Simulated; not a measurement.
# Cu2Ca3Zn2P4, PBE: a self-consistent calculation at fixed positions

Program: an electronic-structure code (development build), plane waves with its own PAW datasets. The cell matches entry 1521049 of the Crystallography Open Database, at 0.990 times its volume per atom.

## Input

Lengths are in Å, energies in eV and positions fractional. Keys for the starting density, mixing and convergence are left out.

```yaml
crystal:
  lattice:
    - [4.021081, 0.0, 0.0]
    - [-2.010541, 3.482362, 0.0]
    - [0.0, 0.0, 14.557231]
  atoms:
    - { symbol: Cu, position: [0.3333, 0.6667, 0.1353] }
    - { symbol: Cu, position: [0.6667, 0.3333, 0.8647] }
    - { symbol: Ca, position: [0.0, 0.0, 0.0] }
    - { symbol: Zn, position: [0.3333, 0.6667, 0.5615] }
    - { symbol: Zn, position: [0.6667, 0.3333, 0.4385] }
    - { symbol: P, position: [0.3333, 0.6667, 0.8668] }
    - { symbol: P, position: [0.6667, 0.3333, 0.1332] }
    - { symbol: Ca, position: [0.0, 0.0, 0.2697] }
    - { symbol: Ca, position: [0.0, 0.0, 0.7303] }
    - { symbol: P, position: [0.3333, 0.6667, 0.3883] }
    - { symbol: P, position: [0.6667, 0.3333, 0.6117] }
kpoints:
  mp_grid: { grid: [5, 5, 2], shift: [0.0, 0.0, 0.5] }
magnetization:
  spin_polarized: false
scf:
  occupations: { method: fermi_dirac }
  lower_state_search: "off"
hamiltonian:
  pseudopotentials: { kind: paw }
  xc: pbe
basis:
  ecutwfc: 420
```

## Result

- Free energy: -28370.5342 eV per cell, -2579.1395 eV per atom (its zero depends on the PAW datasets)
- Energy extrapolated to zero smearing: -28370.5121 eV per cell
- Valence electrons: 112
- k-points at the start of the run: 15
- Spin: not polarised

Electrons near each atom are the smooth valence density's integral over a sphere (radii in Å: Cu 1.40, Ca 1.40, Zn 1.40, P 1.39). The spheres may overlap, only waves up to 11 Å⁻¹ are summed, and the values aren't ionic charges.

| Atom | Electrons |
|---|---|
| Cu 1 | 18.79 |
| Cu 2 | 18.79 |
| Ca 3 | 8.51 |
| Zn 4 | 11.35 |
| Zn 5 | 11.35 |
| P 6 | 4.70 |
| P 7 | 4.70 |
| Ca 8 | 8.48 |
| Ca 9 | 8.48 |
| P 10 | 4.70 |
| P 11 | 4.70 |

Long-wave Fourier components of the smooth valence density, as its integral over the cell times exp(-iG·r), in electrons:

| h k l | d, Å | Re | Im |
|---|---|---|---|
| 0 0 1 | 14.557 | 9.34 | 0.00 |
| 0 0 2 | 7.279 | 3.57 | 0.00 |
| 0 0 3 | 4.852 | -25.3 | 0.00 |
| 0 0 4 | 3.639 | -22.0 | 0.00 |
| 1 0 0 | 3.482 | -10.5 | 0.00 |
| 0 1 0 | 3.482 | -10.5 | 0.00 |
| 1 -1 0 | 3.482 | -10.5 | 0.00 |
| 1 0 1 | 3.387 | -10.7 | 0.00 |
| 1 0 -1 | 3.387 | 16.8 | 0.00 |
| 0 1 1 | 3.387 | 16.8 | 0.00 |
| 0 1 -1 | 3.387 | -10.7 | 0.00 |
| 1 -1 1 | 3.387 | 16.8 | 0.00 |
| 1 -1 -1 | 3.387 | -10.6 | 0.00 |
| 1 0 2 | 3.141 | -38.9 | 0.00 |

This state isn't known to be the ground state.
